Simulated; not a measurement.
# PdRb2Br6, PBE: a self-consistent calculation at fixed positions

Program: an electronic-structure code (development build), plane waves with its own PAW datasets. The cell matches entry 1010637 of the Crystallography Open Database, at 0.997 times its volume per atom.

## Input

Lengths are in Å, energies in eV and positions fractional. Keys for the starting density, mixing and convergence are left out.

```yaml
crystal:
  lattice:
    - [0.0, 5.005608, 5.005608]
    - [5.005608, 0.0, 5.005608]
    - [5.005608, 5.005608, 0.0]
  atoms:
    - { symbol: Pd, position: [0.0, 0.0, 0.0] }
    - { symbol: Rb, position: [0.25, 0.25, 0.25] }
    - { symbol: Rb, position: [0.75, 0.75, 0.75] }
    - { symbol: Br, position: [0.75, 0.25, 0.25] }
    - { symbol: Br, position: [0.25, 0.75, 0.25] }
    - { symbol: Br, position: [0.25, 0.75, 0.75] }
    - { symbol: Br, position: [0.75, 0.25, 0.75] }
    - { symbol: Br, position: [0.25, 0.25, 0.75] }
    - { symbol: Br, position: [0.75, 0.75, 0.25] }
kpoints:
  mp_grid: { grid: [3, 3, 3], shift: [0.0, 0.0, 0.0] }
magnetization:
  spin_polarized: false
scf:
  occupations: { method: fermi_dirac, width: 0.0488 }
  lower_state_search: "off"
hamiltonian:
  pseudopotentials: { kind: paw }
  xc: pbe
basis:
  ecutwfc: 420
```

## Result

- Free energy: -30214.9808 eV per cell, -3357.2201 eV per atom (its zero depends on the PAW datasets)
- Energy extrapolated to zero smearing: -30214.9794 eV per cell
- Valence electrons: 78
- k-points at the start of the run: 4
- Spin: not polarised

Electrons near each atom are the smooth valence density's integral over a sphere (radii in Å: Pd 1.40, Rb 1.40, Br 1.40). The spheres may overlap, only waves up to 11 Å⁻¹ are summed, and the values aren't ionic charges.

| Atom | Electrons |
|---|---|
| Pd 1 | 17.31 |
| Rb 2 | 7.46 |
| Rb 3 | 7.46 |
| Br 4 | 6.06 |
| Br 5 | 6.06 |
| Br 6 | 6.06 |
| Br 7 | 6.06 |
| Br 8 | 6.06 |
| Br 9 | 6.06 |

Long-wave Fourier components of the smooth valence density, as its integral over the cell times exp(-iG·r), in electrons:

| h k l | d, Å | Re | Im |
|---|---|---|---|
| 0 0 1 | 5.780 | 15.7 | 0.00 |
| 0 1 0 | 5.780 | 15.7 | 0.00 |
| 1 0 0 | 5.780 | 15.7 | 0.00 |
| 1 1 1 | 5.780 | 15.7 | 0.00 |
| 0 1 1 | 5.006 | 12.1 | 0.00 |
| 1 0 1 | 5.006 | 12.1 | 0.00 |
| 1 1 0 | 5.006 | 12.1 | 0.00 |
| 0 1 -1 | 3.539 | 15.3 | 0.00 |
| 1 0 -1 | 3.539 | 15.3 | 0.00 |
| 1 1 2 | 3.539 | 15.3 | 0.00 |
| 1 -1 0 | 3.539 | 15.3 | 0.00 |
| 1 2 1 | 3.539 | 15.3 | 0.00 |
| 2 1 1 | 3.539 | 15.3 | 0.00 |
| 0 1 2 | 3.018 | 11.6 | 0.00 |

This state isn't known to be the ground state.
